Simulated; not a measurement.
# In5IrYb, PBE: a self-consistent calculation at fixed positions

Program: an electronic-structure code (development build), plane waves with its own PAW datasets. The cell is disordered. It was generated, and needn't be a real material.

## Input

Lengths are in Å, energies in eV and positions fractional. Keys for the starting density, mixing and convergence are left out.

```yaml
crystal:
  lattice:
    - [4.978362, -0.178374, 1.002289]
    - [-1.21817, 5.765721, -0.410476]
    - [-0.11528, -0.579627, 6.148546]
  atoms:
    - { symbol: In, position: [0.502211, 0.010744, 0.743592] }
    - { symbol: Ir, position: [0.607427, 0.040866, 0.251431] }
    - { symbol: In, position: [0.963458, 0.316312, 0.926713] }
    - { symbol: In, position: [0.523696, 0.554373, 0.079475] }
    - { symbol: In, position: [0.365494, 0.384077, 0.539405] }
    - { symbol: In, position: [0.091205, 0.808811, 0.088775] }
    - { symbol: Yb, position: [0.949115, 0.709865, 0.589573] }
kpoints:
  mp_grid: { grid: [4, 3, 3], shift: [0.5, 0.5, 0.0] }
magnetization:
  spin_polarized: false
scf:
  occupations: { method: fermi_dirac }
  lower_state_search: "off"
hamiltonian:
  pseudopotentials: { kind: paw }
  xc: pbe
basis:
  ecutwfc: 420
```

## Result

- Free energy: -53718.7344 eV per cell, -7674.1049 eV per atom (its zero depends on the PAW datasets)
- Energy extrapolated to zero smearing: -53718.6323 eV per cell
- Valence electrons: 106
- k-points at the start of the run: 18
- Spin: not polarised

Electrons near each atom are the smooth valence density's integral over a sphere (radii in Å: In 1.40, Ir 1.40, Yb 1.40). The spheres may overlap, only waves up to 11 Å⁻¹ are summed, and the values aren't ionic charges.

| Atom | Electrons |
|---|---|
| In 1 | 11.50 |
| Ir 2 | 15.68 |
| In 3 | 11.55 |
| In 4 | 11.48 |
| In 5 | 11.51 |
| In 6 | 11.56 |
| Yb 7 | 22.02 |

Long-wave Fourier components of the smooth valence density, as the integral over the cell of the density times exp(-iG·r), in electrons:

| h k l | d, Å | Re | Im |
|---|---|---|---|
| 0 0 1 | 6.033 | -0.31 | 4.11 |
| 0 1 0 | 5.680 | 0.90 | 12.6 |
| 1 0 0 | 4.865 | -0.19 | 5.68 |
| 0 1 -1 | 4.401 | 2.91 | -0.37 |
| 1 -1 0 | 4.199 | -8.86 | -13.2 |
| 1 0 1 | 4.096 | 1.40 | 13.5 |
| 0 1 1 | 3.913 | 1.01 | -13.2 |
| 1 -1 1 | 3.856 | -0.02 | 14.2 |
| 1 0 -1 | 3.539 | -5.15 | -11.7 |
| 1 1 0 | 3.338 | -11.8 | 25.2 |
| 1 -1 -1 | 3.144 | -14.2 | 14.4 |
| 0 0 2 | 3.016 | 8.16 | -26.0 |
| 1 1 1 | 2.963 | 19.4 | -38.0 |
| 1 1 -1 | 2.881 | 15.2 | -11.3 |

This state isn't known to be the ground state.
